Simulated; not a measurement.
# Pd2Eu2Tl4, PBE +U: a self-consistent calculation at fixed positions

Program: an electronic-structure code (development build), plane waves with its own PAW datasets. The cell matches entry 7221480 of the Crystallography Open Database, at 1.046 times its volume per atom.

## Input

Lengths are in Å, energies in eV and positions fractional. Keys for the starting density, mixing and convergence are left out.

```yaml
crystal:
  lattice:
    - [2.27060921, 5.47800203, 0.0]
    - [2.27060921, -5.47800203, 0.0]
    - [0.0, 0.0, -8.25374363]
  atoms:
    - { symbol: Pd, position: [0.28306, 0.71694, 0.75] }
    - { symbol: Pd, position: [0.71694, 0.28306, 0.25] }
    - { symbol: Eu, position: [0.56698, 0.43302, 0.75] }
    - { symbol: Eu, position: [0.43302, 0.56698, 0.25] }
    - { symbol: Tl, position: [0.14403, 0.85597, 0.44878] }
    - { symbol: Tl, position: [0.85597, 0.14403, 0.94878] }
    - { symbol: Tl, position: [0.85597, 0.14403, 0.55122] }
    - { symbol: Tl, position: [0.14403, 0.85597, 0.05122] }
kpoints:
  mp_grid: { grid: [4, 4, 2], shift: [0.0, 0.0, 0.5] }
magnetization:
  spin_polarized: true
scf:
  occupations: { method: cold, width: 0.0109 }
hamiltonian:
  pseudopotentials: { kind: paw }
  xc: pbe
  hubbard:
    projectors: all-electron-ortho-atomic
    sites: [{ species: Eu, l: f, u_eff: 7.32 }]
basis:
  ecutwfc: 420
```

## Result

- Free energy: -77258.1378 eV per cell, -9657.2672 eV per atom (its zero depends on the PAW datasets)
- Energy extrapolated to zero smearing: -77258.1377 eV per cell
- Valence electrons: 122
- k-points at the start of the run: 7
- Spin: collinear
- Total spin moment of the cell: about 14.3 μB

Electrons near each atom are the smooth valence density's integral over a sphere (radii in Å: Pd 1.40, Eu 1.40, Tl 1.40). The spheres may overlap, only waves up to 11 Å⁻¹ are summed, and the values aren't ionic charges. The spin moments are the program's own, from other spheres that don't overlap.

| Atom | Electrons | Spin moment, μB |
|---|---|---|
| Pd 1 | 17.26 | -0.03 |
| Pd 2 | 17.26 | -0.03 |
| Eu 3 | 14.84 | 6.94 |
| Eu 4 | 14.84 | 6.94 |
| Tl 5 | 11.34 | 0.00 |
| Tl 6 | 11.34 | 0.00 |
| Tl 7 | 11.34 | 0.00 |
| Tl 8 | 11.34 | 0.00 |

Long-wave Fourier components of the smooth valence density, as its integral over the cell times exp(-iG·r), in electrons:

| h k l | d, Å | Re | Im |
|---|---|---|---|
| 1 -1 0 | 5.478 | -20.2 | 0.00 |
| 1 -1 1 | 4.564 | -4.66 | 0.00 |
| 1 -1 -1 | 4.564 | 4.66 | 0.00 |
| 0 1 0 | 4.195 | -5.66 | 0.00 |
| 1 0 0 | 4.195 | -5.66 | 0.00 |
| 0 0 2 | 4.127 | -23.8 | 0.00 |
| 0 1 1 | 3.740 | -8.69 | 0.00 |
| 0 1 -1 | 3.740 | 8.69 | 0.00 |
| 1 0 1 | 3.740 | 8.69 | 0.00 |
| 1 0 -1 | 3.740 | -8.69 | 0.00 |
| 1 -1 2 | 3.296 | 3.12 | 0.00 |
| 1 -1 -2 | 3.296 | 3.12 | 0.00 |
| 0 1 2 | 2.942 | 35.7 | 0.00 |
| 0 1 -2 | 2.942 | 35.7 | 0.00 |

This state isn't known to be the ground state.
